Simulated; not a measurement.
# YRu2Ge2, r2SCAN: a self-consistent calculation at fixed positions

Program: an electronic-structure code (development build), plane waves with its own PAW datasets. The cell is a slab in vacuum. It was generated, and needn't be a real material.

## Input

Lengths are in Å, energies in eV and positions fractional. Keys for the starting density, mixing and convergence are left out.

```yaml
crystal:
  lattice:
    - [4.207203, 0.0, 0.0]
    - [2.102631, 5.645417, 0.0]
    - [0.0, 0.0, 19.94413931]
  atoms:
    - { symbol: "Y", position: [0.137672, 0.751043, 0.57380964] }
    - { symbol: Ru, position: [0.840661, 0.328639, 0.5243791] }
    - { symbol: Ru, position: [0.273237, 0.46929, 0.42619036] }
    - { symbol: Ge, position: [0.444621, 0.116961, 0.50160893] }
    - { symbol: Ge, position: [0.652223, 0.677046, 0.45353896] }
kpoints:
  mp_grid: { grid: [5, 3, 1], shift: [0.5, 0.5, 0.0] }
magnetization:
  spin_polarized: false
scf:
  occupations: { method: fermi_dirac }
  lower_state_search: "off"
hamiltonian:
  pseudopotentials: { kind: paw }
  xc: r2scan
efield:
  axis: 3
  dipole_correction: true
  amplitude: -0.289
basis:
  ecutwfc: 500
```

## Result

- Free energy: -24243.4942 eV per cell, -4848.6988 eV per atom (its zero depends on the PAW datasets)
- Energy extrapolated to zero smearing: -24243.4015 eV per cell
- Valence electrons: 71
- k-points at the start of the run: 8
- Spin: not polarised

Electrons near each atom are the smooth valence density's integral over a sphere (radii in Å: Y 1.40, Ru 1.40, Ge 1.40). The spheres may overlap, only waves up to 11 Å⁻¹ are summed, and the values aren't ionic charges.

| Atom | Electrons |
|---|---|
| Y 1 | 8.63 |
| Ru 2 | 15.08 |
| Ru 3 | 15.00 |
| Ge 4 | 13.13 |
| Ge 5 | 13.17 |

Long-wave Fourier components of the smooth valence density, as its integral over the cell times exp(-iG·r), in electrons:

| h k l | d, Å | Re | Im |
|---|---|---|---|
| 0 0 1 | 19.944 | -66.5 | -3.68 |
| 0 0 2 | 9.972 | 54.4 | 6.66 |
| 0 0 3 | 6.648 | -38.2 | -8.23 |
| 0 1 0 | 5.645 | -16.2 | -3.74 |
| 0 1 1 | 5.432 | 14.8 | 11.1 |
| 0 1 -1 | 5.432 | 13.9 | -1.95 |
| 0 0 4 | 4.986 | 21.8 | 7.96 |
| 0 1 2 | 4.913 | -10.8 | -18.2 |
| 0 1 -2 | 4.913 | -7.69 | 4.55 |
| 0 1 3 | 4.303 | 5.96 | 23.3 |
| 0 1 -3 | 4.303 | -1.33 | -3.64 |
| 0 0 5 | 3.989 | -8.31 | -5.97 |
| 1 0 0 | 3.943 | -7.78 | -1.35 |
| 1 1 0 | 3.942 | -5.21 | 0.03 |

This state isn't known to be the ground state.
